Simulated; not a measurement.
# Pb3, a composed functional: a self-consistent calculation at fixed positions

Program: an electronic-structure code (development build), plane waves with its own PAW datasets. The cell is a crystal's, with a point defect. It was generated, and needn't be a real material.

## Input

Lengths are in Å, energies in eV and positions fractional. Keys for the starting density, mixing and convergence are left out.

```yaml
crystal:
  lattice:
    - [-4.605904, 0.132173, 4.737541]
    - [4.63643, -0.087655, 4.768067]
    - [-0.109914, 4.69541, 0.022259]
  atoms:
    - { symbol: Pb, position: [0.026388, 0.023299, 0.011515] }
    - { symbol: Pb, position: [0.021366, 0.500305, 0.482988] }
    - { symbol: Pb, position: [0.51379, 0.471939, 0.025192] }
kpoints:
  mp_grid: { grid: [2, 2, 3], shift: [0, 0, 0] }
magnetization:
  spin_polarized: false
scf:
  occupations: { method: fermi_dirac }
hamiltonian:
  pseudopotentials: { kind: paw }
  xc:
    exchange: pbe
    correlation: pbe
    exx: { coeff: 0.416, omega: 0.141 }
basis:
  ecutwfc: 420
```

## Result

The hybrid ran on the mesh above. Its free energy and density were then corrected to a 3×3×4 mesh, by adding the change that a PBE run showed between the two meshes.

- Free energy: -35733.6232 eV per cell, -11911.2077 eV per atom (its zero depends on the PAW datasets)
- Valence electrons: 42
- k-points at the start of the run: 8
- Spin: not polarised

Electrons near each atom are the smooth valence density's integral over a sphere (radii in Å: Pb 1.40). The spheres may overlap, only waves up to 11 Å⁻¹ are summed, and the values aren't ionic charges.

| Atom | Electrons |
|---|---|
| Pb 1 | 11.74 |
| Pb 2 | 11.77 |
| Pb 3 | 11.75 |

Long-wave Fourier components of the smooth valence density, as its integral over the cell times exp(-iG·r), in electrons:

| h k l | d, Å | Re | Im |
|---|---|---|---|
| 0 1 0 | 6.646 | -12.0 | -3.87 |
| 1 0 0 | 6.601 | 11.8 | -2.55 |
| 1 1 0 | 4.753 | 9.95 | -0.87 |
| 0 0 1 | 4.691 | 10.1 | -3.51 |
| 1 -1 0 | 4.617 | 9.98 | -1.48 |
| 1 0 1 | 3.899 | -9.19 | 0.29 |
| 0 1 -1 | 3.883 | 9.59 | -4.73 |
| 0 1 1 | 3.784 | 8.68 | -1.16 |
| 1 0 -1 | 3.753 | -8.66 | 0.67 |
| 1 -1 1 | 3.371 | 24.1 | -4.34 |
| 1 1 1 | 3.355 | 24.1 | -3.89 |
| 0 2 0 | 3.323 | 23.7 | 0.49 |
| 1 1 -1 | 3.323 | 23.8 | -1.91 |
| 2 0 0 | 3.300 | 23.4 | -6.19 |

This state isn't known to be the ground state.
